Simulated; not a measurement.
# Co4Sc2, r2SCAN: a self-consistent calculation at fixed positions

Program: an electronic-structure code (development build), plane waves with its own PAW datasets. The cell is a known structure type with other elements put in, then strained and with its atoms displaced. It was generated, and needn't be a real material.

## Input

Lengths are in Å, energies in eV and positions fractional. Keys for the starting density, mixing and convergence are left out.

```yaml
crystal:
  lattice:
    - [-0.002189, 3.52277, 3.476931]
    - [3.514522, -0.011275, 3.486017]
    - [3.50268, 3.520013, 0.000568]
  atoms:
    - { symbol: Co, position: [0.587798, 0.670607, 0.593009] }
    - { symbol: Co, position: [0.158777, 0.665315, 0.517745] }
    - { symbol: Co, position: [0.651838, 0.602375, 0.136105] }
    - { symbol: Co, position: [0.620545, 0.056841, 0.695308] }
    - { symbol: Sc, position: [0.895208, 0.004378, 0.099318] }
    - { symbol: Sc, position: [0.16349, 0.246738, 0.330122] }
kpoints:
  mp_grid: { grid: [5, 5, 5], shift: [0.5, 0.0, 0.0] }
magnetization:
  spin_polarized: false
scf:
  occupations: { method: fermi_dirac }
  lower_state_search: "off"
hamiltonian:
  pseudopotentials: { kind: paw }
  xc: r2scan
basis:
  ecutwfc: 500
```

## Result

- Free energy: -24806.0895 eV per cell, -4134.3483 eV per atom (its zero depends on the PAW datasets)
- Energy extrapolated to zero smearing: -24805.9464 eV per cell
- Valence electrons: 90
- k-points at the start of the run: 63
- Spin: not polarised

Electrons near each atom are the smooth valence density's integral over a sphere (radii in Å: Co 1.39, Sc 1.40). The spheres may overlap, only waves up to 11 Å⁻¹ are summed, and the values aren't ionic charges.

| Atom | Electrons |
|---|---|
| Co 1 | 16.96 |
| Co 2 | 16.97 |
| Co 3 | 17.03 |
| Co 4 | 16.87 |
| Sc 5 | 9.86 |
| Sc 6 | 9.76 |

Long-wave Fourier components of the smooth valence density, as its integral over the cell times exp(-iG·r), in electrons:

| h k l | d, Å | Re | Im |
|---|---|---|---|
| 0 1 0 | 4.061 | -4.13 | 20.5 |
| 1 0 0 | 4.046 | -12.8 | 15.2 |
| 1 1 1 | 4.043 | -13.0 | -12.0 |
| 0 0 1 | 4.042 | -19.1 | 0.61 |
| 1 0 1 | 3.527 | -2.57 | 0.53 |
| 0 1 1 | 3.510 | 2.95 | 0.15 |
| 1 1 0 | 3.481 | -1.22 | -2.40 |
| 1 -1 0 | 2.493 | 7.48 | 12.1 |
| 1 1 2 | 2.483 | 4.69 | -3.31 |
| 0 1 -1 | 2.481 | 7.22 | -19.7 |
| 1 2 1 | 2.475 | 11.6 | -2.95 |
| 2 1 1 | 2.475 | 8.71 | -0.40 |
| 1 0 -1 | 2.468 | 7.06 | 24.9 |
| 1 -1 1 | 2.128 | 7.84 | -23.5 |

This state isn't known to be the ground state.
